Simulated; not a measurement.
# Cr2Pb4, a composed functional: a self-consistent calculation at fixed positions

Program: an electronic-structure code (development build), plane waves with its own PAW datasets. The cell is strained, with displaced atoms. It was generated, and needn't be a real material.

## Input

Lengths are in Å, energies in eV and positions fractional. Keys for the starting density, mixing and convergence are left out.

```yaml
crystal:
  lattice:
    - [0.075526, 5.531802, -0.053172]
    - [6.858518, -2.672757, -0.034059]
    - [3.042012, 0.100941, -6.3804]
  atoms:
    - { symbol: Cr, position: [0.807495, 0.634323, 0.655267] }
    - { symbol: Cr, position: [0.168641, 0.329303, 0.399163] }
    - { symbol: Pb, position: [0.135887, 0.272073, 0.899311] }
    - { symbol: Pb, position: [0.839118, 0.661928, 0.114958] }
    - { symbol: Pb, position: [0.546341, 0.050745, 0.737373] }
    - { symbol: Pb, position: [0.446674, 0.935845, 0.269403] }
kpoints:
  mp_grid: { grid: [4, 3, 3], shift: [0.5, 0.5, 0.5] }
magnetization:
  spin_polarized: false
scf:
  occupations: { method: fermi_dirac }
  lower_state_search: "off"
hamiltonian:
  pseudopotentials: { kind: paw }
  xc: { exchange: r2scan, correlation: pbe }
basis:
  ecutwfc: 500
```

## Result

- Free energy: -54427.5314 eV per cell, -9071.2552 eV per atom (its zero depends on the PAW datasets)
- Energy extrapolated to zero smearing: -54427.3959 eV per cell
- Valence electrons: 84
- k-points at the start of the run: 18
- Spin: not polarised

Electrons near each atom are the smooth valence density's integral over a sphere (radii in Å: Cr 1.40, Pb 1.40). The spheres may overlap, only waves up to 11 Å⁻¹ are summed, and the values aren't ionic charges.

| Atom | Electrons |
|---|---|
| Cr 1 | 12.55 |
| Cr 2 | 12.55 |
| Pb 3 | 11.84 |
| Pb 4 | 11.83 |
| Pb 5 | 11.83 |
| Pb 6 | 11.81 |

Long-wave Fourier components of the smooth valence density, as its integral over the cell times exp(-iG·r), in electrons:

| h k l | d, Å | Re | Im |
|---|---|---|---|
| 0 0 1 | 6.353 | -1.03 | 2.21 |
| 0 1 0 | 6.198 | -0.10 | -2.36 |
| 0 1 1 | 5.917 | 8.76 | 1.64 |
| 1 0 0 | 5.081 | 2.23 | 1.31 |
| 1 -1 0 | 5.020 | 2.03 | -1.56 |
| 1 0 1 | 4.414 | -5.90 | 2.72 |
| 1 -1 -1 | 4.287 | -1.48 | -4.45 |
| 0 1 -1 | 3.700 | -3.11 | 1.50 |
| 1 -1 1 | 3.663 | 6.73 | -1.06 |
| 1 0 -1 | 3.634 | 13.7 | 2.07 |
| 1 1 1 | 3.531 | -2.39 | -2.47 |
| 0 1 2 | 3.521 | 14.1 | -2.23 |
| 0 2 1 | 3.442 | 12.4 | -4.49 |
| 1 -2 -1 | 3.426 | 0.22 | 3.47 |

This state isn't known to be the ground state.
